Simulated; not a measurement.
# Li12La4Bi8, PBEsol: a self-consistent calculation at fixed positions

Program: an electronic-structure code (development build), plane waves with its own PAW datasets. The cell is disordered. It was generated, and needn't be a real material.

## Input

Lengths are in Å, energies in eV and positions fractional. Keys for the starting density, mixing and convergence are left out.

```yaml
crystal:
  lattice:
    - [7.737891, 0.750383, -1.031496]
    - [0.343631, 8.790277, -1.347044]
    - [0.171291, 0.122386, 8.632648]
  atoms:
    - { symbol: Li, position: [0.833595, 0.905536, 0.702925] }
    - { symbol: Li, position: [0.565833, 0.257603, 0.517238] }
    - { symbol: Li, position: [0.364029, 0.042182, 0.430784] }
    - { symbol: Li, position: [0.677262, 0.694602, 0.518928] }
    - { symbol: Li, position: [0.916472, 0.433027, 0.194398] }
    - { symbol: Li, position: [0.183458, 0.309977, 0.750331] }
    - { symbol: Li, position: [0.558935, 0.488288, 0.029222] }
    - { symbol: Li, position: [0.734099, 0.230118, 0.267475] }
    - { symbol: Li, position: [0.592856, 0.828525, 0.848263] }
    - { symbol: Li, position: [0.736794, 0.705853, 0.2095] }
    - { symbol: Li, position: [0.696419, 0.956875, 0.414254] }
    - { symbol: Li, position: [0.082697, 0.215497, 0.340155] }
    - { symbol: La, position: [0.145546, 0.795479, 0.173606] }
    - { symbol: La, position: [0.206948, 0.964899, 0.839698] }
    - { symbol: La, position: [0.397759, 0.563389, 0.693664] }
    - { symbol: La, position: [0.90155, 0.571955, 0.882628] }
    - { symbol: Bi, position: [0.057603, 0.617209, 0.448237] }
    - { symbol: Bi, position: [0.530985, 0.128654, 0.782026] }
    - { symbol: Bi, position: [0.401241, 0.497818, 0.304606] }
    - { symbol: Bi, position: [0.869368, 0.21319, 0.780885] }
    - { symbol: Bi, position: [0.80847, 0.021471, 0.014628] }
    - { symbol: Bi, position: [0.856478, 0.402306, 0.531771] }
    - { symbol: Bi, position: [0.034835, 0.983005, 0.495047] }
    - { symbol: Bi, position: [0.488251, 0.947417, 0.13921] }
kpoints:
  mp_grid: { grid: [3, 2, 2], shift: [0.0, 0.0, 0.5] }
magnetization:
  spin_polarized: false
scf:
  occupations: { method: cold, width: 0.0124 }
  lower_state_search: "off"
hamiltonian:
  pseudopotentials: { kind: paw }
  xc: pbesol
basis:
  ecutwfc: 420
```

## Result

- Free energy: -125017.5490 eV per cell, -5209.0645 eV per atom (its zero depends on the PAW datasets)
- Energy extrapolated to zero smearing: -125017.5488 eV per cell
- Valence electrons: 200
- k-points at the start of the run: 6
- Spin: not polarised

Electrons near each atom are the smooth valence density's integral over a sphere (radii in Å: Li 1.40, La 1.40, Bi 1.40). The spheres may overlap, only waves up to 11 Å⁻¹ are summed, and the values aren't ionic charges.

| Atom | Electrons |
|---|---|
| Li 1 | 2.89 |
| Li 2 | 2.77 |
| Li 3 | 2.66 |
| Li 4 | 2.66 |
| Li 5 | 2.66 |
| Li 6 | 2.67 |
| Li 7 | 2.55 |
| Li 8 | 2.69 |
| Li 9 | 2.93 |
| Li 10 | 2.69 |
| Li 11 | 2.77 |
| Li 12 | 2.64 |
| La 13 | 8.28 |
| La 14 | 8.31 |
| La 15 | 8.22 |
| La 16 | 8.24 |
| Bi 17 | 12.98 |
| Bi 18 | 13.02 |
| Bi 19 | 12.91 |
| Bi 20 | 13.08 |
| Bi 21 | 13.04 |
| Bi 22 | 13.08 |
| Bi 23 | 13.05 |
| Bi 24 | 13.02 |

Long-wave Fourier components of the smooth valence density, as its integral over the cell times exp(-iG·r), in electrons:

| h k l | d, Å | Re | Im |
|---|---|---|---|
| 0 1 0 | 8.730 | 14.2 | -1.75 |
| 0 0 1 | 8.518 | -10.6 | 9.86 |
| 1 0 0 | 7.718 | 14.1 | 14.4 |
| 0 1 -1 | 6.506 | 4.62 | -4.75 |
| 1 1 0 | 6.230 | 17.7 | 8.26 |
| 1 0 -1 | 6.000 | -5.23 | 3.34 |
| 0 1 1 | 5.756 | 51.4 | 11.6 |
| 1 0 1 | 5.475 | -33.6 | 16.2 |
| 1 1 -1 | 5.465 | -17.5 | 1.29 |
| 1 -1 0 | 5.419 | -24.9 | 2.42 |
| 1 1 1 | 4.682 | -1.31 | 3.05 |
| 1 -1 1 | 4.596 | -4.03 | 4.74 |
| 1 -1 -1 | 4.549 | -7.21 | 14.5 |
| 0 2 0 | 4.365 | 39.4 | -9.65 |

This state isn't known to be the ground state.
